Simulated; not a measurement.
# O6Bi2Ag2, PBE: a self-consistent calculation at fixed positions

Program: an electronic-structure code (development build), plane waves with its own PAW datasets. The cell matches entry 1509237 of the Crystallography Open Database, at 1.041 times its volume per atom.

## Input

Lengths are in Å, energies in eV and positions fractional. Keys for the starting density, mixing and convergence are left out.

```yaml
crystal:
  lattice:
    - [5.716934, 0.0, 0.0]
    - [-2.858467, 4.951011, 0.0]
    - [0.0, -3.30067, 5.444992]
  atoms:
    - { symbol: O, position: [0.5375, 0.479, 0.7815] }
    - { symbol: O, position: [0.3025, 0.84, 0.7815] }
    - { symbol: O, position: [0.9415, 0.244, 0.7815] }
    - { symbol: O, position: [0.4625, 0.521, 0.2185] }
    - { symbol: O, position: [0.6975, 0.16, 0.2185] }
    - { symbol: O, position: [0.0585, 0.756, 0.2185] }
    - { symbol: Bi, position: [0.3404, 0.6808, 0.0212] }
    - { symbol: Bi, position: [0.6596, 0.3192, 0.9788] }
    - { symbol: Ag, position: [0.1312, 0.2624, 0.3936] }
    - { symbol: Ag, position: [0.8688, 0.7376, 0.6064] }
kpoints:
  mp_grid: { grid: [4, 4, 4], shift: [0.0, 0.0, 0.0] }
magnetization:
  spin_polarized: false
scf:
  occupations: { method: fermi_dirac }
  lower_state_search: "off"
hamiltonian:
  pseudopotentials: { kind: paw }
  xc: pbe
basis:
  ecutwfc: 420
```

## Result

- Free energy: -43369.5648 eV per cell, -4336.9565 eV per atom (its zero depends on the PAW datasets)
- Energy extrapolated to zero smearing: -43369.5374 eV per cell
- Valence electrons: 104
- k-points at the start of the run: 14
- Spin: not polarised

Electrons near each atom are the smooth valence density's integral over a sphere (radii in Å: O 0.95, Bi 1.40, Ag 1.40). The spheres may overlap, only waves up to 11 Å⁻¹ are summed, and the values aren't ionic charges.

| Atom | Electrons |
|---|---|
| O 1 | 5.60 |
| O 2 | 5.60 |
| O 3 | 5.60 |
| O 4 | 5.60 |
| O 5 | 5.60 |
| O 6 | 5.60 |
| Bi 7 | 13.03 |
| Bi 8 | 13.03 |
| Ag 9 | 17.80 |
| Ag 10 | 17.80 |

Long-wave Fourier components of the smooth valence density, as its integral over the cell times exp(-iG·r), in electrons:

| h k l | d, Å | Re | Im |
|---|---|---|---|
| 0 0 1 | 5.445 | 3.85 | 0.00 |
| 1 0 0 | 4.738 | 5.83 | 0.00 |
| 1 -1 0 | 4.738 | 5.83 | 0.00 |
| 0 1 -1 | 4.738 | 5.83 | 0.00 |
| 1 -1 1 | 4.234 | -15.4 | 0.00 |
| 0 1 0 | 4.234 | -15.4 | 0.00 |
| 1 0 -1 | 4.234 | -15.4 | 0.00 |
| 1 0 1 | 3.150 | -33.8 | 0.00 |
| 0 1 -2 | 3.150 | -33.8 | 0.00 |
| 1 -1 -1 | 3.150 | -33.8 | 0.00 |
| 1 1 -1 | 2.858 | 27.3 | 0.00 |
| 1 -2 1 | 2.858 | 27.3 | 0.00 |
| 2 -1 0 | 2.858 | 27.3 | 0.00 |
| 0 1 1 | 2.727 | -15.6 | 0.00 |

This state isn't known to be the ground state.
